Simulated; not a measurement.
# Ta3Ge6, PBE0: a self-consistent calculation at fixed positions

Program: an electronic-structure code (development build), plane waves with its own PAW datasets. The cell is strained, with displaced atoms. It was generated, and needn't be a real material.

## Input

Lengths are in Å, energies in eV and positions fractional. Keys for the starting density, mixing and convergence are left out.

```yaml
crystal:
  lattice:
    - [2.466965, 4.447862, 0.02126]
    - [-2.600861, 4.525168, 0.04146]
    - [-0.031169, 0.055873, 7.862634]
  atoms:
    - { symbol: Ta, position: [0.509542, 0.502185, 0.498672] }
    - { symbol: Ta, position: [0.521384, 0.989452, 0.845053] }
    - { symbol: Ta, position: [0.000885, 0.516152, 0.160402] }
    - { symbol: Ge, position: [0.16337, 0.180505, 0.50051] }
    - { symbol: Ge, position: [0.803932, 0.344286, 0.823193] }
    - { symbol: Ge, position: [0.664459, 0.158121, 0.175406] }
    - { symbol: Ge, position: [0.841915, 0.844861, 0.499034] }
    - { symbol: Ge, position: [0.154004, 0.662832, 0.839869] }
    - { symbol: Ge, position: [0.345006, 0.813944, 0.164048] }
kpoints:
  mp_grid: { grid: [3, 2, 1], shift: [0, 0, 0] }
magnetization:
  spin_polarized: false
scf:
  occupations: { method: fermi_dirac }
hamiltonian:
  pseudopotentials: { kind: paw }
  xc: pbe0
basis:
  ecutwfc: 420
```

## Result

The hybrid ran on the mesh above. Its free energy and density were then corrected to a 4×4×3 mesh, by adding the change that a PBE run showed between the two meshes.

- Free energy: -55564.5309 eV per cell, -6173.8368 eV per atom (its zero depends on the PAW datasets)
- Valence electrons: 123
- k-points at the start of the run: 4
- Spin: not polarised

Electrons near each atom are the smooth valence density's integral over a sphere (radii in Å: Ta 1.40, Ge 1.40). The spheres may overlap, only waves up to 11 Å⁻¹ are summed, and the values aren't ionic charges.

| Atom | Electrons |
|---|---|
| Ta 1 | 10.84 |
| Ta 2 | 10.84 |
| Ta 3 | 10.85 |
| Ge 4 | 12.78 |
| Ge 5 | 12.82 |
| Ge 6 | 12.81 |
| Ge 7 | 12.79 |
| Ge 8 | 12.84 |
| Ge 9 | 12.82 |

Long-wave Fourier components of the smooth valence density, as its integral over the cell times exp(-iG·r), in electrons:

| h k l | d, Å | Re | Im |
|---|---|---|---|
| 0 0 1 | 7.862 | 0.40 | -0.47 |
| 1 1 0 | 4.485 | 2.89 | 3.95 |
| 0 1 0 | 4.469 | 0.58 | 2.01 |
| 1 0 0 | 4.355 | 1.25 | 3.29 |
| 0 0 2 | 3.931 | 0.70 | 0.58 |
| 1 1 1 | 3.919 | 4.03 | 1.94 |
| 0 1 1 | 3.908 | -1.97 | -1.80 |
| 1 1 -1 | 3.872 | 2.77 | 1.30 |
| 0 1 -1 | 3.862 | -4.12 | 8.96 |
| 1 0 1 | 3.810 | -6.21 | 4.72 |
| 1 0 -1 | 3.809 | -2.41 | -5.42 |
| 1 1 2 | 2.977 | -9.65 | -0.41 |
| 0 1 2 | 2.972 | 4.23 | -3.91 |
| 1 1 -2 | 2.936 | -5.88 | -0.41 |

This state isn't known to be the ground state.
